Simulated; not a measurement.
# Ho2Ag2Sn2, PBE: a self-consistent calculation at fixed positions

Program: an electronic-structure code (development build), plane waves with its own PAW datasets. The cell matches entry 7209338 of the Crystallography Open Database, at 1.027 times its volume per atom.

## Input

Lengths are in Å, energies in eV and positions fractional. Keys for the starting density, mixing and convergence are left out.

```yaml
crystal:
  lattice:
    - [2.356601, 4.081752, 0.0]
    - [-2.356601, 4.081752, 0.0]
    - [0.0, 0.0, 7.381527]
  atoms:
    - { symbol: Ho, position: [0.0, 0.0, 0.0] }
    - { symbol: Ho, position: [0.0, 0.0, 0.5] }
    - { symbol: Ag, position: [0.3333, 0.3334, 0.6907] }
    - { symbol: Ag, position: [0.6666, 0.6667, 0.1907] }
    - { symbol: Sn, position: [0.3333, 0.3334, 0.2802] }
    - { symbol: Sn, position: [0.6666, 0.6667, 0.7802] }
kpoints:
  mp_grid: { grid: [5, 5, 3], shift: [0.0, 0.0, 0.5] }
magnetization:
  spin_polarized: false
scf:
  occupations: { method: fermi_dirac }
  lower_state_search: "off"
hamiltonian:
  pseudopotentials: { kind: paw }
  xc: pbe
basis:
  ecutwfc: 420
```

## Result

- Free energy: -49866.7607 eV per cell, -8311.1268 eV per atom (its zero depends on the PAW datasets)
- Energy extrapolated to zero smearing: -49866.0428 eV per cell
- Valence electrons: 108
- k-points at the start of the run: 24
- Spin: not polarised

Electrons near each atom are the smooth valence density's integral over a sphere (radii in Å: Ho 1.40, Ag 1.40, Sn 1.40). The spheres may overlap, only waves up to 11 Å⁻¹ are summed, and the values aren't ionic charges.

| Atom | Electrons |
|---|---|
| Ho 1 | 18.94 |
| Ho 2 | 18.94 |
| Ag 3 | 18.18 |
| Ag 4 | 18.18 |
| Sn 5 | 12.38 |
| Sn 6 | 12.38 |

Long-wave Fourier components of the smooth valence density, as its integral over the cell times exp(-iG·r), in electrons:

| h k l | d, Å | Re | Im |
|---|---|---|---|
| 0 1 0 | 4.082 | 6.91 | 0.01 |
| 1 0 0 | 4.082 | 6.91 | -0.01 |
| 1 1 0 | 4.082 | 6.92 | 0.00 |
| 0 0 2 | 3.691 | -8.18 | -12.4 |
| 0 1 1 | 3.572 | 6.83 | 12.0 |
| 0 1 -1 | 3.572 | -6.82 | 12.0 |
| 1 0 1 | 3.572 | 6.82 | 12.0 |
| 1 0 -1 | 3.572 | -6.83 | 12.0 |
| 1 1 1 | 3.572 | -6.82 | -12.0 |
| 1 1 -1 | 3.572 | 6.82 | -12.0 |
| 0 1 2 | 2.738 | 41.0 | 5.15 |
| 0 1 -2 | 2.738 | 41.0 | -5.16 |
| 1 0 2 | 2.738 | 41.0 | 5.16 |
| 1 0 -2 | 2.738 | 41.0 | -5.15 |

This state isn't known to be the ground state.
